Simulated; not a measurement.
# Si2Pd4S8Cd2, PBE: a self-consistent calculation at fixed positions

Program: an electronic-structure code (development build), plane waves with its own PAW datasets. The cell is a crystal's, with a point defect. It was generated, and needn't be a real material.

## Input

Lengths are in Å, energies in eV and positions fractional. Keys for the starting density, mixing and convergence are left out.

```yaml
crystal:
  lattice:
    - [7.747023, 0.038215, 0.122005]
    - [0.032583, 6.41327, 0.062748]
    - [0.100333, 0.060521, 6.077622]
  atoms:
    - { symbol: Si, position: [0.01686, 0.668547, 0.36548] }
    - { symbol: Pd, position: [0.504539, 0.340223, 0.848882] }
    - { symbol: Pd, position: [0.250985, 0.160182, 0.375363] }
    - { symbol: Pd, position: [0.2521, 0.8411, 0.876677] }
    - { symbol: Si, position: [0.745819, 0.175259, 0.373011] }
    - { symbol: Pd, position: [0.755487, 0.838102, 0.873417] }
    - { symbol: S, position: [0.998219, 0.670334, 0.989354] }
    - { symbol: S, position: [0.502924, 0.332404, 0.504879] }
    - { symbol: S, position: [0.253395, 0.167991, 0.994756] }
    - { symbol: S, position: [0.248605, 0.837587, 0.492007] }
    - { symbol: S, position: [0.764456, 0.1606, 0.990515] }
    - { symbol: S, position: [0.743381, 0.832456, 0.503676] }
    - { symbol: S, position: [0.006825, 0.335523, 0.517791] }
    - { symbol: S, position: [0.494377, 0.676136, 0.993336] }
    - { symbol: Cd, position: [0.999114, 0.346391, 0.888932] }
    - { symbol: Cd, position: [0.499753, 0.678769, 0.384223] }
kpoints:
  mp_grid: { grid: [3, 3, 3], shift: [0.5, 0.5, 0.0] }
magnetization:
  spin_polarized: false
scf:
  occupations: { method: fermi_dirac }
  lower_state_search: "off"
hamiltonian:
  pseudopotentials: { kind: paw }
  xc: pbe
basis:
  ecutwfc: 420
```

## Result

- Free energy: -52887.9211 eV per cell, -3305.4951 eV per atom (its zero depends on the PAW datasets)
- Energy extrapolated to zero smearing: -52887.7919 eV per cell
- Valence electrons: 168
- k-points at the start of the run: 14
- Spin: not polarised

Electrons near each atom are the smooth valence density's integral over a sphere (radii in Å: Si 1.40, Pd 1.40, S 1.32, Cd 1.40). The spheres may overlap, only waves up to 11 Å⁻¹ are summed, and the values aren't ionic charges.

| Atom | Electrons |
|---|---|
| Si 1 | 3.31 |
| Pd 2 | 17.62 |
| Pd 3 | 17.63 |
| Pd 4 | 17.62 |
| Si 5 | 3.30 |
| Pd 6 | 17.71 |
| S 7 | 5.75 |
| S 8 | 5.81 |
| S 9 | 5.63 |
| S 10 | 5.77 |
| S 11 | 5.68 |
| S 12 | 5.59 |
| S 13 | 5.56 |
| S 14 | 5.60 |
| Cd 15 | 19.44 |
| Cd 16 | 19.25 |

Long-wave Fourier components of the smooth valence density, as its integral over the cell times exp(-iG·r), in electrons:

| h k l | d, Å | Re | Im |
|---|---|---|---|
| 1 0 0 | 7.744 | -13.3 | -13.7 |
| 0 1 0 | 6.412 | -0.35 | 1.65 |
| 0 0 1 | 6.074 | 17.4 | 21.4 |
| 1 1 0 | 4.962 | -5.67 | -21.7 |
| 1 -1 0 | 4.916 | 15.0 | 7.02 |
| 1 0 1 | 4.856 | 5.76 | 18.2 |
| 1 0 -1 | 4.707 | 26.0 | 0.47 |
| 0 1 1 | 4.453 | 2.33 | -4.38 |
| 0 1 -1 | 4.367 | -3.39 | 0.48 |
| 1 1 1 | 3.912 | -13.1 | 13.9 |
| 2 0 0 | 3.872 | 3.50 | 0.79 |
| 1 -1 1 | 3.831 | -9.21 | -12.1 |
| 1 -1 -1 | 3.811 | -18.7 | 8.54 |
| 1 1 -1 | 3.777 | 14.4 | 7.32 |

This state isn't known to be the ground state.
